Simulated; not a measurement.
# B8Os6Sc2, a composed functional: a self-consistent calculation at fixed positions

Program: an electronic-structure code (development build), plane waves with its own PAW datasets. The cell is strained, with displaced atoms. It was generated, and needn't be a real material.

## Input

Lengths are in Å, energies in eV and positions fractional. Keys for the starting density, mixing and convergence are left out.

```yaml
crystal:
  lattice:
    - [2.959896, -0.062633, -0.082311]
    - [1.605169, -5.828603, -0.043395]
    - [0.273941, -0.003728, -10.261752]
  atoms:
    - { symbol: B, position: [0.645698, 0.712576, 0.748864] }
    - { symbol: B, position: [0.355216, 0.285538, 0.254099] }
    - { symbol: Os, position: [0.208324, 0.594203, 0.392481] }
    - { symbol: Os, position: [0.799863, 0.402209, 0.896235] }
    - { symbol: Os, position: [0.788775, 0.401005, 0.610916] }
    - { symbol: Os, position: [0.198551, 0.600832, 0.107368] }
    - { symbol: B, position: [0.368202, 0.257475, 0.750968] }
    - { symbol: B, position: [0.628118, 0.732244, 0.248975] }
    - { symbol: Sc, position: [0.491852, 0.007049, 0.003236] }
    - { symbol: Sc, position: [0.515734, 0.999838, 0.504268] }
    - { symbol: B, position: [0.135884, 0.693373, 0.889632] }
    - { symbol: B, position: [0.833293, 0.306304, 0.39007] }
    - { symbol: B, position: [0.84004, 0.314535, 0.101842] }
    - { symbol: B, position: [0.153121, 0.700046, 0.604325] }
    - { symbol: Os, position: [0.018119, 0.982278, 0.746964] }
    - { symbol: Os, position: [0.008266, 0.016097, 0.24831] }
kpoints:
  mp_grid: { grid: [6, 3, 2], shift: [0.0, 0.0, 0.0] }
magnetization:
  spin_polarized: false
scf:
  occupations: { method: cold, width: 0.0451 }
  lower_state_search: "off"
hamiltonian:
  pseudopotentials: { kind: paw }
  xc:
    exchange: { pbe: { weight: 1.0, kappa: 1.115, mu: 0.1758 } }
    correlation: { pbe: { weight: 1.0, beta: 0.0488 } }
basis:
  ecutwfc: 420
```

## Result

- Free energy: -73517.5954 eV per cell, -4594.8497 eV per atom (its zero depends on the PAW datasets)
- Energy extrapolated to zero smearing: -73517.5956 eV per cell
- Valence electrons: 142
- k-points at the start of the run: 20
- Spin: not polarised

Electrons near each atom are the smooth valence density's integral over a sphere (radii in Å: B 1.15, Os 1.40, Sc 1.40). The spheres may overlap, only waves up to 11 Å⁻¹ are summed, and the values aren't ionic charges.

| Atom | Electrons |
|---|---|
| B 1 | 3.15 |
| B 2 | 3.13 |
| Os 3 | 15.21 |
| Os 4 | 15.22 |
| Os 5 | 15.17 |
| Os 6 | 15.23 |
| B 7 | 3.28 |
| B 8 | 3.28 |
| Sc 9 | 9.79 |
| Sc 10 | 9.79 |
| B 11 | 3.05 |
| B 12 | 3.09 |
| B 13 | 3.11 |
| B 14 | 3.08 |
| Os 15 | 15.46 |
| Os 16 | 15.39 |

Long-wave Fourier components of the smooth valence density, as its integral over the cell times exp(-iG·r), in electrons:

| h k l | d, Å | Re | Im |
|---|---|---|---|
| 0 0 1 | 10.250 | 0.27 | 0.08 |
| 0 1 0 | 5.793 | -3.69 | -0.34 |
| 0 0 2 | 5.125 | -3.97 | -1.71 |
| 0 1 -1 | 5.046 | -11.1 | -0.63 |
| 0 1 1 | 5.041 | 10.4 | 0.01 |
| 0 1 -2 | 3.841 | -14.8 | 1.03 |
| 0 1 2 | 3.837 | -14.0 | -2.07 |
| 0 0 3 | 3.417 | 1.72 | 0.08 |
| 0 1 -3 | 2.944 | -16.5 | -1.64 |
| 0 1 3 | 2.942 | 15.0 | -1.11 |
| 0 2 0 | 2.897 | 32.3 | -0.29 |
| 1 1 0 | 2.893 | 16.3 | -0.69 |
| 1 0 0 | 2.834 | 14.4 | -0.93 |
| 1 1 1 | 2.823 | 15.4 | -0.96 |

This state isn't known to be the ground state.
